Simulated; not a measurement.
# Fe3PdTl3Cl3, r2SCAN: a self-consistent calculation at fixed positions

Program: an electronic-structure code (development build), plane waves with its own PAW datasets. The cell is a stack of two films. It was generated, and needn't be a real material.

## Input

Lengths are in Å, energies in eV and positions fractional. Keys for the starting density, mixing and convergence are left out.

```yaml
crystal:
  lattice:
    - [3.889657, -0.096746, 0.030178]
    - [-0.096746, 3.899541, 0.0245]
    - [0.125645, 0.102003, 16.46027]
  atoms:
    - { symbol: Fe, position: [0.896929, 0.980177, 0.182318], spin: 4.0 }
    - { symbol: Fe, position: [0.894278, 0.544864, 0.056206], spin: 4.0 }
    - { symbol: Fe, position: [0.379185, 0.478197, 0.171504], spin: 4.0 }
    - { symbol: Pd, position: [0.41198, 0.054852, 0.057676], spin: 1.0 }
    - { symbol: Tl, position: [0.935376, 0.869023, 0.441287] }
    - { symbol: Tl, position: [0.941354, 0.856059, 0.680693] }
    - { symbol: Tl, position: [0.933682, 0.821445, 0.925386] }
    - { symbol: Cl, position: [0.450971, 0.333253, 0.302058] }
    - { symbol: Cl, position: [0.496718, 0.389916, 0.551108] }
    - { symbol: Cl, position: [0.449799, 0.422877, 0.811205] }
kpoints:
  mp_grid: { grid: [5, 5, 2], shift: [0.0, 0.5, 0.0] }
magnetization:
  spin_polarized: true
scf:
  occupations: { method: fermi_dirac }
hamiltonian:
  pseudopotentials: { kind: paw }
  xc: r2scan
basis:
  ecutwfc: 500
```

## Result

- Free energy: -58072.5906 eV per cell, -5807.2591 eV per atom (its zero depends on the PAW datasets)
- Energy extrapolated to zero smearing: -58072.5163 eV per cell
- Valence electrons: 126
- k-points at the start of the run: 26
- Spin: collinear
- Total spin moment of the cell: about 9.6 μB

Electrons near each atom are the smooth valence density's integral over a sphere (radii in Å: Fe 1.40, Pd 1.40, Tl 1.40, Cl 1.28). The spheres may overlap, only waves up to 11 Å⁻¹ are summed, and the values aren't ionic charges. The spin moments are the program's own, from other spheres that don't overlap.

| Atom | Electrons | Spin moment, μB |
|---|---|---|
| Fe 1 | 15.08 | 3.23 |
| Fe 2 | 15.39 | 3.04 |
| Fe 3 | 15.43 | 3.07 |
| Pd 4 | 17.31 | 0.22 |
| Tl 5 | 11.12 | 0.00 |
| Tl 6 | 11.10 | 0.00 |
| Tl 7 | 11.28 | 0.00 |
| Cl 8 | 6.24 | 0.05 |
| Cl 9 | 6.17 | 0.00 |
| Cl 10 | 6.16 | 0.00 |

Long-wave Fourier components of the smooth valence density, as its integral over the cell times exp(-iG·r), in electrons:

| h k l | d, Å | Re | Im |
|---|---|---|---|
| 0 0 1 | 16.458 | 33.4 | -25.3 |
| 0 0 2 | 8.229 | 9.41 | -32.2 |
| 0 0 3 | 5.486 | -10.3 | -17.2 |
| 0 0 4 | 4.114 | -3.83 | 9.90 |
| 0 1 0 | 3.896 | 5.34 | 10.4 |
| 1 0 0 | 3.886 | 9.52 | 6.54 |
| 0 1 1 | 3.802 | -10.5 | 1.30 |
| 1 0 1 | 3.795 | -4.78 | 4.29 |
| 0 1 -1 | 3.780 | 6.51 | -0.51 |
| 1 0 -1 | 3.768 | 2.49 | -7.54 |
| 0 1 2 | 3.539 | -0.29 | 7.26 |
| 1 0 2 | 3.535 | 3.28 | 8.29 |
| 0 1 -2 | 3.503 | 7.40 | 4.71 |
| 1 0 -2 | 3.492 | 7.13 | 1.31 |

This state isn't known to be the ground state.
